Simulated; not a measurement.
# As4Er2Ni8, PBE: a self-consistent calculation at fixed positions

Program: an electronic-structure code (development build), plane waves with its own PAW datasets. The cell matches entry 1529069 of the Crystallography Open Database, at 1.038 times its volume per atom.

## Input

Lengths are in Å, energies in eV and positions fractional. Keys for the starting density, mixing and convergence are left out.

```yaml
crystal:
  lattice:
    - [7.305951, 0.0, 0.0]
    - [0.0, 7.305951, 0.0]
    - [0.0, 0.0, 3.804031]
  atoms:
    - { symbol: As, position: [0.216, 0.784, 0.0] }
    - { symbol: As, position: [0.716, 0.716, 0.5] }
    - { symbol: As, position: [0.784, 0.216, 0.0] }
    - { symbol: As, position: [0.284, 0.284, 0.5] }
    - { symbol: Er, position: [0.0, 0.0, 0.5] }
    - { symbol: Er, position: [0.5, 0.5, 0.0] }
    - { symbol: Ni, position: [0.3482, 0.0926, 0.0] }
    - { symbol: Ni, position: [0.4074, 0.8482, 0.5] }
    - { symbol: Ni, position: [0.6518, 0.9074, 0.0] }
    - { symbol: Ni, position: [0.5926, 0.1518, 0.5] }
    - { symbol: Ni, position: [0.8482, 0.4074, 0.5] }
    - { symbol: Ni, position: [0.9074, 0.6518, 0.0] }
    - { symbol: Ni, position: [0.1518, 0.5926, 0.5] }
    - { symbol: Ni, position: [0.0926, 0.3482, 0.0] }
kpoints:
  mp_grid: { grid: [3, 3, 5], shift: [0.0, 0.0, 0.0] }
magnetization:
  spin_polarized: false
scf:
  occupations: { method: fermi_dirac }
  lower_state_search: "off"
hamiltonian:
  pseudopotentials: { kind: paw }
  xc: pbe
basis:
  ecutwfc: 420
```

## Result

- Free energy: -90322.8795 eV per cell, -6451.6343 eV per atom (its zero depends on the PAW datasets)
- Energy extrapolated to zero smearing: -90322.2024 eV per cell
- Valence electrons: 248
- k-points at the start of the run: 9
- Spin: not polarised

Electrons near each atom are the smooth valence density's integral over a sphere (radii in Å: As 1.40, Er 1.40, Ni 1.38). The spheres may overlap, only waves up to 11 Å⁻¹ are summed, and the values aren't ionic charges.

| Atom | Electrons |
|---|---|
| As 1 | 14.44 |
| As 2 | 14.44 |
| As 3 | 14.44 |
| As 4 | 14.44 |
| Er 5 | 20.07 |
| Er 6 | 20.07 |
| Ni 7 | 17.82 |
| Ni 8 | 17.82 |
| Ni 9 | 17.82 |
| Ni 10 | 17.82 |
| Ni 11 | 17.82 |
| Ni 12 | 17.82 |
| Ni 13 | 17.82 |
| Ni 14 | 17.82 |

Long-wave Fourier components of the smooth valence density, as its integral over the cell times exp(-iG·r), in electrons:

| h k l | d, Å | Re | Im |
|---|---|---|---|
| 1 1 0 | 5.166 | -23.1 | 0.00 |
| 1 -1 0 | 5.166 | -23.1 | 0.00 |
| 0 2 0 | 3.653 | -4.50 | 0.00 |
| 2 0 0 | 3.653 | -4.50 | 0.00 |
| 0 1 1 | 3.374 | -7.29 | 0.00 |
| 0 1 -1 | 3.374 | -7.29 | 0.00 |
| 1 0 1 | 3.374 | -7.29 | 0.00 |
| 1 0 -1 | 3.374 | -7.29 | 0.00 |
| 1 2 0 | 3.267 | 4.05 | 0.00 |
| 1 -2 0 | 3.267 | -4.05 | 0.00 |
| 2 1 0 | 3.267 | 4.05 | 0.00 |
| 2 -1 0 | 3.267 | -4.05 | 0.00 |
| 1 1 1 | 3.063 | -10.4 | 0.00 |
| 1 1 -1 | 3.063 | -10.4 | 0.00 |

This state isn't known to be the ground state.
